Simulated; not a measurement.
# Au16B16, LDA: a self-consistent calculation at fixed positions

Program: an electronic-structure code (development build), plane waves with its own PAW datasets. The cell is disordered. It was generated, and needn't be a real material.

## Input

Lengths are in Å, energies in eV and positions fractional. Keys for the starting density, mixing and convergence are left out.

```yaml
crystal:
  lattice:
    - [7.318714, 0.245883, 0.218276]
    - [0.740891, 6.970225, 0.109597]
    - [0.122317, 0.07251, 7.344438]
  atoms:
    - { symbol: Au, position: [0.353774, 0.166681, 0.111132] }
    - { symbol: Au, position: [0.776075, 0.220762, 0.940401] }
    - { symbol: Au, position: [0.820544, 0.622873, 0.713518] }
    - { symbol: Au, position: [0.929749, 0.876748, 0.994487] }
    - { symbol: Au, position: [0.659103, 0.896595, 0.461847] }
    - { symbol: Au, position: [0.827411, 0.193679, 0.424839] }
    - { symbol: Au, position: [0.81009, 0.559719, 0.373747] }
    - { symbol: Au, position: [0.197414, 0.673615, 0.829177] }
    - { symbol: Au, position: [0.476778, 0.233349, 0.4169] }
    - { symbol: Au, position: [0.421973, 0.818126, 0.027322] }
    - { symbol: Au, position: [0.087691, 0.149446, 0.644155] }
    - { symbol: Au, position: [0.116847, 0.349407, 0.329625] }
    - { symbol: Au, position: [0.472214, 0.635157, 0.584968] }
    - { symbol: Au, position: [0.490366, 0.460985, 0.98474] }
    - { symbol: Au, position: [0.333211, 0.344223, 0.720687] }
    - { symbol: Au, position: [0.1431, 0.694018, 0.46637] }
    - { symbol: B, position: [0.751405, 0.038233, 0.701969] }
    - { symbol: B, position: [0.578728, 0.851165, 0.758157] }
    - { symbol: B, position: [0.958214, 0.5287, 0.971607] }
    - { symbol: B, position: [0.248213, 0.050276, 0.387884] }
    - { symbol: B, position: [0.927776, 0.869608, 0.300123] }
    - { symbol: B, position: [0.716127, 0.031663, 0.187451] }
    - { symbol: B, position: [0.989542, 0.149888, 0.149773] }
    - { symbol: B, position: [0.071838, 0.270007, 0.926023] }
    - { symbol: B, position: [0.981297, 0.871102, 0.685011] }
    - { symbol: B, position: [0.038439, 0.636251, 0.184829] }
    - { symbol: B, position: [0.544477, 0.594073, 0.242926] }
    - { symbol: B, position: [0.29457, 0.562892, 0.21678] }
    - { symbol: B, position: [0.516067, 0.103099, 0.849563] }
    - { symbol: B, position: [0.319583, 0.94374, 0.758795] }
    - { symbol: B, position: [0.159417, 0.919593, 0.189639] }
    - { symbol: B, position: [0.40717, 0.821741, 0.334606] }
kpoints:
  mp_grid: { grid: [3, 3, 3], shift: [0.5, 0.0, 0.5] }
magnetization:
  spin_polarized: false
scf:
  occupations: { method: fermi_dirac, width: 0.0592 }
  lower_state_search: "off"
hamiltonian:
  pseudopotentials: { kind: paw }
  xc: lda
basis:
  ecutwfc: 420
```

## Result

- Free energy: -208202.4604 eV per cell, -6506.3269 eV per atom (its zero depends on the PAW datasets)
- Energy extrapolated to zero smearing: -208202.3978 eV per cell
- Valence electrons: 352
- k-points at the start of the run: 14
- Spin: not polarised

Electrons near each atom are the smooth valence density's integral over a sphere (radii in Å: Au 1.40, B 1.15). The spheres may overlap, only waves up to 11 Å⁻¹ are summed, and the values aren't ionic charges.

| Atom | Electrons |
|---|---|
| Au 1 | 18.40 |
| Au 2 | 18.34 |
| Au 3 | 18.17 |
| Au 4 | 18.44 |
| Au 5 | 18.58 |
| Au 6 | 18.43 |
| Au 7 | 18.40 |
| Au 8 | 18.47 |
| Au 9 | 18.27 |
| Au 10 | 18.50 |
| Au 11 | 18.38 |
| Au 12 | 18.54 |
| Au 13 | 18.35 |
| Au 14 | 18.41 |
| Au 15 | 18.43 |
| Au 16 | 18.37 |
| B 17 | 2.92 |
| B 18 | 3.10 |
| B 19 | 2.74 |
| B 20 | 2.98 |
| B 21 | 3.06 |
| B 22 | 2.76 |
| B 23 | 2.94 |
| B 24 | 2.79 |
| B 25 | 2.98 |
| B 26 | 3.15 |
| B 27 | 2.92 |
| B 28 | 2.96 |
| B 29 | 2.90 |
| B 30 | 2.76 |
| B 31 | 2.99 |
| B 32 | 3.03 |

Long-wave Fourier components of the smooth valence density, as its integral over the cell times exp(-iG·r), in electrons:

| h k l | d, Å | Re | Im |
|---|---|---|---|
| 0 0 1 | 7.336 | -22.2 | 7.27 |
| 1 0 0 | 7.248 | -6.51 | -11.1 |
| 0 1 0 | 6.940 | -14.5 | -3.79 |
| 1 1 0 | 5.400 | 3.34 | 17.7 |
| 1 0 1 | 5.272 | -4.67 | -12.0 |
| 0 1 1 | 5.095 | -6.25 | -10.2 |
| 1 0 -1 | 5.048 | -20.5 | -13.9 |
| 0 1 -1 | 4.990 | 31.7 | 14.5 |
| 1 -1 0 | 4.699 | 12.5 | 9.44 |
| 1 1 1 | 4.453 | 24.0 | 29.6 |
| 1 1 -1 | 4.251 | 32.3 | -14.0 |
| 1 -1 1 | 3.982 | -6.10 | 2.46 |
| 1 -1 -1 | 3.932 | 5.14 | -32.6 |
| 0 0 2 | 3.668 | 41.2 | 29.4 |

This state isn't known to be the ground state.
